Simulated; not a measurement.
# InEu3O, r2SCANh: a self-consistent calculation at fixed positions

Program: an electronic-structure code (development build), plane waves with its own PAW datasets. The cell is a known structure type with other elements put in, then strained and with its atoms displaced. It was generated, and needn't be a real material.

## Input

Lengths are in Å, energies in eV and positions fractional. Keys for the starting density, mixing and convergence are left out.

```yaml
crystal:
  lattice:
    - [5.223153, -0.003528, -0.012542]
    - [-0.003528, 5.214365, 0.007464]
    - [-0.012542, 0.007464, 5.209496]
  atoms:
    - { symbol: In, position: [0.566156, 0.476822, 0.525646], spin: 0.0 }
    - { symbol: Eu, position: [0.447344, 0.999822, 0.021991], spin: 7.0 }
    - { symbol: Eu, position: [0.994074, 0.518761, 0.997591], spin: 7.0 }
    - { symbol: Eu, position: [0.96563, 0.02002, 0.496027], spin: 7.0 }
    - { symbol: O, position: [0.961608, 0.009103, 0.017668], spin: 0.0 }
kpoints:
  mp_grid: { grid: [2, 2, 2], shift: [0, 0, 0] }
magnetization:
  spin_polarized: true
scf:
  occupations: { method: fermi_dirac }
hamiltonian:
  pseudopotentials: { kind: paw }
  xc: r2scanh
basis:
  ecutwfc: 500
```

## Result

The hybrid ran on the mesh above. Its free energy and density were then corrected to a 4×4×4 mesh, by adding the change that an r2SCAN run showed between the two meshes.

- Free energy: -32522.3742 eV per cell, -6504.4748 eV per atom (its zero depends on the PAW datasets)
- Valence electrons: 70
- k-points at the start of the run: 8
- Spin: collinear
- Total spin moment of the cell: about 21.6 μB

Electrons near each atom are the smooth valence density's integral over a sphere (radii in Å: In 1.40, Eu 1.40, O 0.95). The spheres may overlap, only waves up to 11 Å⁻¹ are summed, and the values aren't ionic charges. The spin moments are the program's own, from other spheres that don't overlap.

| Atom | Electrons | Spin moment, μB |
|---|---|---|
| In 1 | 11.47 | 0.10 |
| Eu 2 | 14.82 | 6.82 |
| Eu 3 | 14.83 | 6.82 |
| Eu 4 | 14.85 | 6.78 |
| O 5 | 5.65 | -0.11 |

Long-wave Fourier components of the smooth valence density, as the integral over the cell of the density times exp(-iG·r), in electrons:

| h k l | d, Å | Re | Im |
|---|---|---|---|
| 1 0 0 | 5.223 | 9.55 | 4.68 |
| 0 1 0 | 5.214 | 8.47 | -1.97 |
| 0 0 1 | 5.209 | 8.34 | -0.90 |
| 1 0 -1 | 3.697 | 3.45 | -7.54 |
| 1 -1 0 | 3.693 | 1.07 | -4.92 |
| 0 1 1 | 3.691 | 2.55 | -0.23 |
| 1 1 0 | 3.688 | 2.82 | -3.21 |
| 0 1 -1 | 3.680 | 2.28 | 7.76 |
| 1 0 1 | 3.680 | 1.61 | -8.50 |
| 1 -1 -1 | 3.020 | -30.5 | -4.04 |
| 1 1 -1 | 3.012 | -31.3 | -1.98 |
| 1 1 1 | 3.008 | -31.3 | 1.12 |
| 1 -1 1 | 3.005 | -29.4 | -1.18 |
| 2 0 0 | 2.612 | 31.3 | 6.61 |

This state isn't known to be the ground state. The atoms' spin moments are those before the correction to the finer mesh.
